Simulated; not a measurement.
# Be3S3Zn2F4, r2SCAN: a self-consistent calculation at fixed positions

Program: an electronic-structure code (development build), plane waves with its own PAW datasets. The cell is a stack of two films. It was generated, and needn't be a real material.

## Input

Lengths are in Å, energies in eV and positions fractional. Keys for the starting density, mixing and convergence are left out.

```yaml
crystal:
  lattice:
    - [5.346766, 0.029838, 0.003875]
    - [-0.479278, 3.24291, 0.010139]
    - [0.006943, 0.031209, 9.691058]
  atoms:
    - { symbol: Be, position: [0.330309, 0.812481, 0.121508] }
    - { symbol: Be, position: [0.87001, 0.10511, 0.290171] }
    - { symbol: Be, position: [0.424133, 0.408556, 0.461039] }
    - { symbol: S, position: [0.678607, 0.995863, 0.072288] }
    - { symbol: S, position: [0.23225, 0.288194, 0.230555] }
    - { symbol: S, position: [0.793543, 0.523295, 0.412731] }
    - { symbol: Zn, position: [0.367195, 0.642604, 0.792574] }
    - { symbol: Zn, position: [0.842666, 0.137005, 0.592845] }
    - { symbol: F, position: [0.651569, 0.608908, 0.939376] }
    - { symbol: F, position: [0.125874, 0.155219, 0.892745] }
    - { symbol: F, position: [0.045993, 0.606268, 0.688985] }
    - { symbol: F, position: [0.499199, 0.105381, 0.711237] }
kpoints:
  mp_grid: { grid: [4, 6, 2], shift: [0.5, 0.0, 0.0] }
magnetization:
  spin_polarized: false
scf:
  occupations: { method: fermi_dirac }
  lower_state_search: "off"
hamiltonian:
  pseudopotentials: { kind: paw }
  xc: r2scan
basis:
  ecutwfc: 500
```

## Result

- Free energy: -12887.3239 eV per cell, -1073.9437 eV per atom (its zero depends on the PAW datasets)
- Energy extrapolated to zero smearing: -12887.2641 eV per cell
- Valence electrons: 76
- k-points at the start of the run: 24
- Spin: not polarised

Electrons near each atom are the smooth valence density's integral over a sphere (radii in Å: Be 1.31, S 1.32, Zn 1.40, F 0.96). The spheres may overlap, only waves up to 11 Å⁻¹ are summed, and the values aren't ionic charges.

| Atom | Electrons |
|---|---|
| Be 1 | 2.48 |
| Be 2 | 2.43 |
| Be 3 | 1.60 |
| S 4 | 5.50 |
| S 5 | 5.61 |
| S 6 | 5.75 |
| Zn 7 | 11.75 |
| Zn 8 | 11.27 |
| F 9 | 6.73 |
| F 10 | 6.67 |
| F 11 | 6.73 |
| F 12 | 6.80 |

Long-wave Fourier components of the smooth valence density, as its integral over the cell times exp(-iG·r), in electrons:

| h k l | d, Å | Re | Im |
|---|---|---|---|
| 0 0 1 | 9.691 | 1.12 | 23.0 |
| 1 0 0 | 5.294 | -1.63 | 2.86 |
| 0 0 2 | 4.845 | -8.54 | -1.44 |
| 1 0 1 | 4.650 | -4.32 | -10.8 |
| 1 0 -1 | 4.641 | -13.9 | -5.22 |
| 1 0 2 | 3.578 | 12.8 | 13.6 |
| 1 0 -2 | 3.570 | -2.87 | 23.1 |
| 0 1 0 | 3.245 | -1.38 | -3.68 |
| 0 0 3 | 3.230 | 3.04 | 2.97 |
| 0 1 1 | 3.083 | -5.45 | 5.08 |
| 0 1 -1 | 3.071 | 1.82 | 7.32 |
| 1 -1 0 | 2.959 | -1.46 | 11.5 |
| 1 -1 -1 | 2.833 | 18.3 | 8.09 |
| 1 -1 1 | 2.826 | 6.21 | -6.82 |

This state isn't known to be the ground state.
